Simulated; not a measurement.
# YC3O3, a composed functional: a self-consistent calculation at fixed positions

Program: an electronic-structure code (development build), plane waves with its own PAW datasets. The system is an isolated atom, molecule or cluster in a periodic box.

## Input

Lengths are in Å, energies in eV and positions fractional. Keys for the starting density, mixing and convergence are left out.

```yaml
crystal:
  lattice:
    - [15.438209, 0.0, 0.0]
    - [0.0, 15.391167, 0.0]
    - [0.0, 0.0, 13.159007]
  atoms:
    - { symbol: "Y", position: [0.504761646, 0.531346447, 0.474146191] }
    - { symbol: C, position: [0.62422806, 0.636030876, 0.454211002] }
    - { symbol: O, position: [0.683694387, 0.682727621, 0.447464801] }
    - { symbol: C, position: [0.490436361, 0.389266909, 0.406822677] }
    - { symbol: O, position: [0.497006637, 0.317272379, 0.37109125] }
    - { symbol: C, position: [0.371209838, 0.583008821, 0.58833222] }
    - { symbol: O, position: [0.316305613, 0.606883578, 0.62890875] }
kpoints:
  mp_grid: { grid: [1, 1, 1], shift: [0.0, 0.0, 0.0] }
magnetization:
  spin_polarized: false
scf:
  occupations: { method: fermi_dirac }
  lower_state_search: "off"
hamiltonian:
  pseudopotentials: { kind: paw }
  xc: { exchange: r2scan, correlation: pbe }
total_charge: 1
basis:
  ecutwfc: 500
```

## Result

- Free energy: -6307.9071 eV per cell, -901.1296 eV per atom (its zero depends on the PAW datasets)
- Energy extrapolated to zero smearing: -6307.8004 eV per cell
- Valence electrons: 40
- k-points at the start of the run: 1
- Spin: not polarised

Electrons near each atom are the smooth valence density's integral over a sphere (radii in Å: Y 1.40, C 1.06, O 0.95). The spheres may overlap, only waves up to 11 Å⁻¹ are summed, and the values aren't ionic charges.

| Atom | Electrons |
|---|---|
| Y 1 | 8.84 |
| C 2 | 4.65 |
| O 3 | 5.93 |
| C 4 | 4.49 |
| O 5 | 5.86 |
| C 6 | 5.17 |
| O 7 | 6.13 |

Long-wave Fourier components of the smooth valence density, as its integral over the cell times exp(-iG·r), in electrons:

| h k l | d, Å | Re | Im |
|---|---|---|---|
| 1 0 0 | 15.438 | -29.9 | -0.02 |
| 0 1 0 | 15.391 | -27.9 | 7.86 |
| 0 0 1 | 13.159 | -33.5 | -4.83 |
| 1 1 0 | 10.900 | 18.9 | 1.53 |
| 1 -1 0 | 10.900 | 24.1 | 3.47 |
| 1 0 1 | 10.015 | 32.7 | 4.69 |
| 1 0 -1 | 10.015 | 17.6 | -8.08 |
| 0 1 1 | 10.002 | 17.7 | -6.53 |
| 0 1 -1 | 10.002 | 29.7 | -9.29 |
| 1 1 1 | 8.394 | -15.1 | 3.32 |
| 1 1 -1 | 8.394 | -15.3 | -1.08 |
| 1 -1 1 | 8.394 | -32.4 | -11.5 |
| 1 -1 -1 | 8.394 | -11.4 | 5.33 |
| 2 0 0 | 7.719 | 10.7 | 0.02 |

This state isn't known to be the ground state.
